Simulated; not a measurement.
# BrB12, a composed functional: a self-consistent calculation at fixed positions

Program: an electronic-structure code (development build), plane waves with its own PAW datasets. The cell is a known structure type with other elements put in, then strained and with its atoms displaced. It was generated, and needn't be a real material.

## Input

Lengths are in Å, energies in eV and positions fractional. Keys for the starting density, mixing and convergence are left out.

```yaml
crystal:
  lattice:
    - [0.173308, 3.891504, 4.042904]
    - [3.694191, 0.290354, 3.925858]
    - [3.878154, 3.958421, 0.106392]
  atoms:
    - { symbol: Br, position: [0.003453, 0.000662, 0.000664] }
    - { symbol: B, position: [0.823831, 0.503969, 0.499357] }
    - { symbol: B, position: [0.834169, 0.493914, 0.172824] }
    - { symbol: B, position: [0.502273, 0.832647, 0.166155] }
    - { symbol: B, position: [0.5008, 0.830877, 0.507145] }
    - { symbol: B, position: [0.165832, 0.496513, 0.506787] }
    - { symbol: B, position: [0.498143, 0.164754, 0.505679] }
    - { symbol: B, position: [0.501963, 0.165835, 0.834231] }
    - { symbol: B, position: [0.166279, 0.496358, 0.828967] }
    - { symbol: B, position: [0.164507, 0.834291, 0.499603] }
    - { symbol: B, position: [0.502344, 0.500893, 0.830037] }
    - { symbol: B, position: [0.495812, 0.500026, 0.169828] }
    - { symbol: B, position: [0.824195, 0.176486, 0.500355] }
kpoints:
  mp_grid: { grid: [4, 4, 4], shift: [0.0, 0.5, 0.5] }
magnetization:
  spin_polarized: false
scf:
  occupations: { method: cold, width: 0.0189 }
  lower_state_search: "off"
hamiltonian:
  pseudopotentials: { kind: paw }
  xc: { exchange: { pbe: 0.19, b88: 0.81 }, correlation: pbe }
basis:
  ecutwfc: 420
```

## Result

- Free energy: -4661.2214 eV per cell, -358.5555 eV per atom (its zero depends on the PAW datasets)
- Energy extrapolated to zero smearing: -4661.2213 eV per cell
- Valence electrons: 43
- k-points at the start of the run: 32
- Spin: not polarised

Electrons near each atom are the smooth valence density's integral over a sphere (radii in Å: Br 1.40, B 1.15). The spheres may overlap, only waves up to 11 Å⁻¹ are summed, and the values aren't ionic charges.

| Atom | Electrons |
|---|---|
| Br 1 | 6.03 |
| B 2 | 3.35 |
| B 3 | 3.33 |
| B 4 | 3.33 |
| B 5 | 3.35 |
| B 6 | 3.27 |
| B 7 | 3.33 |
| B 8 | 3.39 |
| B 9 | 3.31 |
| B 10 | 3.31 |
| B 11 | 3.23 |
| B 12 | 3.16 |
| B 13 | 3.45 |

Long-wave Fourier components of the smooth valence density, as its integral over the cell times exp(-iG·r), in electrons:

| h k l | d, Å | Re | Im |
|---|---|---|---|
| 1 1 1 | 4.608 | -1.88 | -0.21 |
| 0 0 1 | 4.447 | -1.91 | 0.22 |
| 1 0 0 | 4.323 | -1.83 | 0.07 |
| 0 1 0 | 4.155 | -1.65 | -0.16 |
| 1 1 0 | 3.926 | 3.90 | -0.22 |
| 1 0 1 | 3.762 | 4.02 | -0.36 |
| 0 1 1 | 3.687 | 3.98 | -0.02 |
| 2 1 1 | 2.799 | -1.62 | -0.32 |
| 1 1 2 | 2.769 | -1.08 | 0.00 |
| 1 0 -1 | 2.697 | -1.13 | -0.04 |
| 1 2 1 | 2.678 | -1.13 | 0.11 |
| 0 1 -1 | 2.641 | -0.97 | -0.01 |
| 1 -1 0 | 2.516 | -0.87 | -0.05 |
| 2 2 1 | 2.401 | 4.35 | -0.02 |

This state isn't known to be the ground state.
